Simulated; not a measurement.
# Pb2Ni3S2, PBE: a self-consistent calculation at fixed positions

Program: an electronic-structure code (development build), plane waves with its own PAW datasets. The cell is strained, with displaced atoms. It was generated, and needn't be a real material.

## Input

Lengths are in Å, energies in eV and positions fractional. Keys for the starting density, mixing and convergence are left out.

```yaml
crystal:
  lattice:
    - [2.761208, -1.713526, -4.500092]
    - [0.120557, 3.245385, -4.362033]
    - [2.677997, 1.804692, 4.416904]
  atoms:
    - { symbol: Pb, position: [0.996763, 0.966023, 0.992482] }
    - { symbol: Pb, position: [0.490179, 0.472798, 0.47759] }
    - { symbol: Ni, position: [0.435393, 0.997396, 0.461126] }
    - { symbol: Ni, position: [0.976408, 0.502785, 0.457049] }
    - { symbol: Ni, position: [0.96815, 0.021413, 0.479358] }
    - { symbol: S, position: [0.284172, 0.253997, 0.850454] }
    - { symbol: S, position: [0.759553, 0.664002, 0.136462] }
kpoints:
  mp_grid: { grid: [4, 4, 4], shift: [0.5, 0.5, 0.5] }
magnetization:
  spin_polarized: false
scf:
  occupations: { method: fermi_dirac }
  lower_state_search: "off"
hamiltonian:
  pseudopotentials: { kind: paw }
  xc: pbe
basis:
  ecutwfc: 420
```

## Result

- Free energy: -43136.6265 eV per cell, -6162.3752 eV per atom (its zero depends on the PAW datasets)
- Energy extrapolated to zero smearing: -43136.5668 eV per cell
- Valence electrons: 94
- k-points at the start of the run: 32
- Spin: not polarised

Electrons near each atom are the smooth valence density's integral over a sphere (radii in Å: Pb 1.40, Ni 1.38, S 1.32). The spheres may overlap, only waves up to 11 Å⁻¹ are summed, and the values aren't ionic charges.

| Atom | Electrons |
|---|---|
| Pb 1 | 12.06 |
| Pb 2 | 12.07 |
| Ni 3 | 17.72 |
| Ni 4 | 18.24 |
| Ni 5 | 17.87 |
| S 6 | 5.39 |
| S 7 | 5.79 |

Long-wave Fourier components of the smooth valence density, as its integral over the cell times exp(-iG·r), in electrons:

| h k l | d, Å | Re | Im |
|---|---|---|---|
| 0 1 0 | 4.617 | 13.3 | -1.76 |
| 0 0 1 | 4.537 | -40.8 | -10.8 |
| 1 0 0 | 4.505 | 15.9 | -1.11 |
| 1 1 -1 | 4.422 | 12.6 | 2.35 |
| 1 0 -1 | 4.073 | -2.40 | 3.36 |
| 1 1 0 | 3.928 | -2.31 | -3.71 |
| 0 1 -1 | 3.759 | -2.94 | 3.41 |
| 0 1 1 | 2.885 | 3.03 | 4.86 |
| 1 -1 0 | 2.800 | 5.04 | -6.70 |
| 2 1 -1 | 2.773 | 6.98 | -6.73 |
| 1 1 -2 | 2.726 | 3.62 | 4.27 |
| 1 0 1 | 2.717 | 2.55 | -0.19 |
| 1 2 -1 | 2.713 | 3.81 | 12.9 |
| 1 -1 -1 | 2.475 | 14.8 | -3.05 |

This state isn't known to be the ground state.
